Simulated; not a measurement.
# Os, a composed functional: a self-consistent calculation at fixed positions

Program: an electronic-structure code (development build), plane waves with its own PAW datasets. The cell matches entry 1534943 of the Crystallography Open Database, at 0.960 times its volume per atom.

## Input

Lengths are in Å, energies in eV and positions fractional. Keys for the starting density, mixing and convergence are left out.

```yaml
crystal:
  lattice:
    - [0.0, 1.91891801, 1.91891801]
    - [1.91891801, 0.0, 1.91891801]
    - [1.91891801, 1.91891801, 0.0]
  atoms:
    - { symbol: Os, position: [0.0, 0.0, 0.0] }
kpoints:
  mp_grid: { grid: [8, 8, 8], shift: [0.0, 0.0, 0.0] }
magnetization:
  spin_polarized: false
scf:
  occupations: { method: fermi_dirac }
  lower_state_search: "off"
hamiltonian:
  pseudopotentials: { kind: paw }
  xc:
    exchange: { pbe: { weight: 1.0, kappa: 0.918, mu: 0.1251 } }
    correlation: pbe
basis:
  ecutwfc: 420
```

## Result

- Free energy: -11239.7558 eV per cell, -11239.7558 eV per atom (its zero depends on the PAW datasets)
- Energy extrapolated to zero smearing: -11239.7406 eV per cell
- Valence electrons: 16
- k-points at the start of the run: 29
- Spin: not polarised

Electrons near each atom are the smooth valence density's integral over a sphere (radii in Å: Os 1.40). The spheres may overlap, only waves up to 11 Å⁻¹ are summed, and the values aren't ionic charges.

| Atom | Electrons |
|---|---|
| Os 1 | 15.15 |

Long-wave Fourier components of the smooth valence density, as its integral over the cell times exp(-iG·r), in electrons:

| h k l | d, Å | Re | Im |
|---|---|---|---|
| 0 0 1 | 2.216 | 6.03 | 0.00 |
| 0 1 0 | 2.216 | 6.03 | 0.00 |
| 1 0 0 | 2.216 | 6.03 | 0.00 |
| 1 1 1 | 2.216 | 6.03 | 0.00 |
| 0 1 1 | 1.919 | 4.65 | 0.00 |
| 1 0 1 | 1.919 | 4.65 | 0.00 |
| 1 1 0 | 1.919 | 4.65 | 0.00 |
| 0 1 -1 | 1.357 | 1.87 | 0.00 |
| 1 0 -1 | 1.357 | 1.87 | 0.00 |
| 1 1 2 | 1.357 | 1.87 | 0.00 |
| 1 2 1 | 1.357 | 1.87 | 0.00 |
| 1 -1 0 | 1.357 | 1.87 | 0.00 |
| 2 1 1 | 1.357 | 1.87 | 0.00 |
| 0 1 2 | 1.157 | 0.89 | 0.00 |

This state isn't known to be the ground state.
